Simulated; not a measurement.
# H2Lu, PBE: a self-consistent calculation at fixed positions

Program: an electronic-structure code (development build), plane waves with its own PAW datasets. The cell is a crystal's, with a point defect. It was generated, and needn't be a real material.

## Input

Lengths are in Å, energies in eV and positions fractional. Keys for the starting density, mixing and convergence are left out.

```yaml
crystal:
  lattice:
    - [-0.102553, 2.392566, 2.455422]
    - [2.642022, -0.081042, 2.433911]
    - [2.634375, 2.363408, -0.073395]
  atoms:
    - { symbol: H, position: [0.000172, 0.967206, 0.144664] }
    - { symbol: H, position: [0.276144, 0.32047, 0.245322] }
    - { symbol: Lu, position: [0.729994, 0.751956, 0.742302] }
kpoints:
  mp_grid: { grid: [6, 6, 6], shift: [0.0, 0.5, 0.0] }
magnetization:
  spin_polarized: false
scf:
  occupations: { method: fermi_dirac, width: 0.0441 }
  lower_state_search: "off"
hamiltonian:
  pseudopotentials: { kind: paw }
  xc: pbe
basis:
  ecutwfc: 420
```

## Result

- Free energy: -14764.5703 eV per cell, -4921.5234 eV per atom (its zero depends on the PAW datasets)
- Energy extrapolated to zero smearing: -14764.5636 eV per cell
- Valence electrons: 27
- k-points at the start of the run: 108
- Spin: not polarised

Electrons near each atom are the smooth valence density's integral over a sphere (radii in Å: H 0.66, Lu 1.40). The spheres may overlap, only waves up to 11 Å⁻¹ are summed, and the values aren't ionic charges.

| Atom | Electrons |
|---|---|
| H 1 | 0.73 |
| H 2 | 0.61 |
| Lu 3 | 22.97 |

Long-wave Fourier components of the smooth valence density, as its integral over the cell times exp(-iG·r), in electrons:

| h k l | d, Å | Re | Im |
|---|---|---|---|
| 1 0 0 | 2.964 | -1.56 | 16.2 |
| 0 1 0 | 2.940 | 0.60 | 16.5 |
| 0 0 1 | 2.926 | -0.37 | 15.6 |
| 1 1 1 | 2.815 | 3.57 | -16.3 |
| 0 1 1 | 2.686 | -16.1 | -0.79 |
| 1 1 0 | 2.480 | -14.9 | -1.22 |
| 1 0 1 | 2.416 | -14.8 | -2.98 |
| 1 0 -1 | 1.857 | 12.2 | 1.19 |
| 1 -1 0 | 1.837 | 12.2 | 1.60 |
| 1 2 1 | 1.789 | 11.5 | 1.15 |
| 1 1 2 | 1.758 | 10.9 | 1.67 |
| 0 1 -1 | 1.750 | 11.2 | -0.43 |
| 2 1 1 | 1.712 | 10.6 | 2.52 |
| 1 -1 -1 | 1.625 | 1.06 | -9.20 |

This state isn't known to be the ground state.
